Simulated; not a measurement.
# P3Cu2Y2, a composed functional: a self-consistent calculation at fixed positions

Program: an electronic-structure code (development build), plane waves with its own PAW datasets. The cell is a crystal's, with a point defect. It was generated, and needn't be a real material.

## Input

Lengths are in Å, energies in eV and positions fractional. Keys for the starting density, mixing and convergence are left out.

```yaml
crystal:
  lattice:
    - [2.631249, 2.6964, 0.032732]
    - [2.593007, -2.658566, 0.058977]
    - [-0.168054, 0.04758, -9.805439]
  atoms:
    - { symbol: P, position: [0.24046, 0.260785, 0.998035] }
    - { symbol: Cu, position: [0.251806, 0.250928, 0.50242] }
    - { symbol: Cu, position: [0.731086, 0.78256, 0.506204] }
    - { symbol: "Y", position: [0.239364, 0.753012, 0.764704] }
    - { symbol: "Y", position: [0.733257, 0.260218, 0.244698] }
    - { symbol: P, position: [0.260427, 0.767862, 0.346849] }
    - { symbol: P, position: [0.750055, 0.242604, 0.662757] }
kpoints:
  mp_grid: { grid: [4, 4, 1], shift: [0, 0, 0] }
magnetization:
  spin_polarized: false
scf:
  occupations: { method: fermi_dirac }
hamiltonian:
  pseudopotentials: { kind: paw }
  xc: { preset: r2scan0, exx: 0.148 }
total_charge: -2
basis:
  ecutwfc: 500
```

## Result

The hybrid ran on the mesh above. Its free energy and density were then corrected to a 5×5×2 mesh, by adding the change that an r2SCAN run showed between the two meshes.

- Free energy: -23240.1116 eV per cell, -3320.0159 eV per atom (its zero depends on the PAW datasets)
- Valence electrons: 77
- k-points at the start of the run: 10
- Spin: not polarised

Electrons near each atom are the smooth valence density's integral over a sphere (radii in Å: P 1.39, Cu 1.40, Y 1.40). The spheres may overlap, only waves up to 11 Å⁻¹ are summed, and the values aren't ionic charges.

| Atom | Electrons |
|---|---|
| P 1 | 4.50 |
| Cu 2 | 19.07 |
| Cu 3 | 19.11 |
| Y 4 | 9.08 |
| Y 5 | 9.06 |
| P 6 | 4.99 |
| P 7 | 5.00 |

Long-wave Fourier components of the smooth valence density, as its integral over the cell times exp(-iG·r), in electrons:

| h k l | d, Å | Re | Im |
|---|---|---|---|
| 0 0 1 | 9.801 | -35.9 | 1.18 |
| 0 0 2 | 4.900 | 19.1 | -0.64 |
| 1 0 0 | 3.766 | -2.34 | -3.02 |
| 0 1 0 | 3.711 | 3.08 | -3.13 |
| 1 0 -1 | 3.537 | -5.56 | -3.86 |
| 0 1 -1 | 3.508 | 5.05 | -2.45 |
| 1 0 1 | 3.494 | 10.1 | -1.52 |
| 0 1 1 | 3.435 | -11.8 | -1.35 |
| 0 0 3 | 3.267 | -25.5 | 2.34 |
| 1 0 -2 | 3.012 | -6.93 | -2.30 |
| 0 1 -2 | 3.005 | 6.79 | -1.79 |
| 1 0 2 | 2.960 | 3.66 | -1.96 |
| 0 1 2 | 2.914 | -0.74 | -1.78 |
| 1 -1 0 | 2.677 | 16.5 | 3.34 |

This state isn't known to be the ground state.
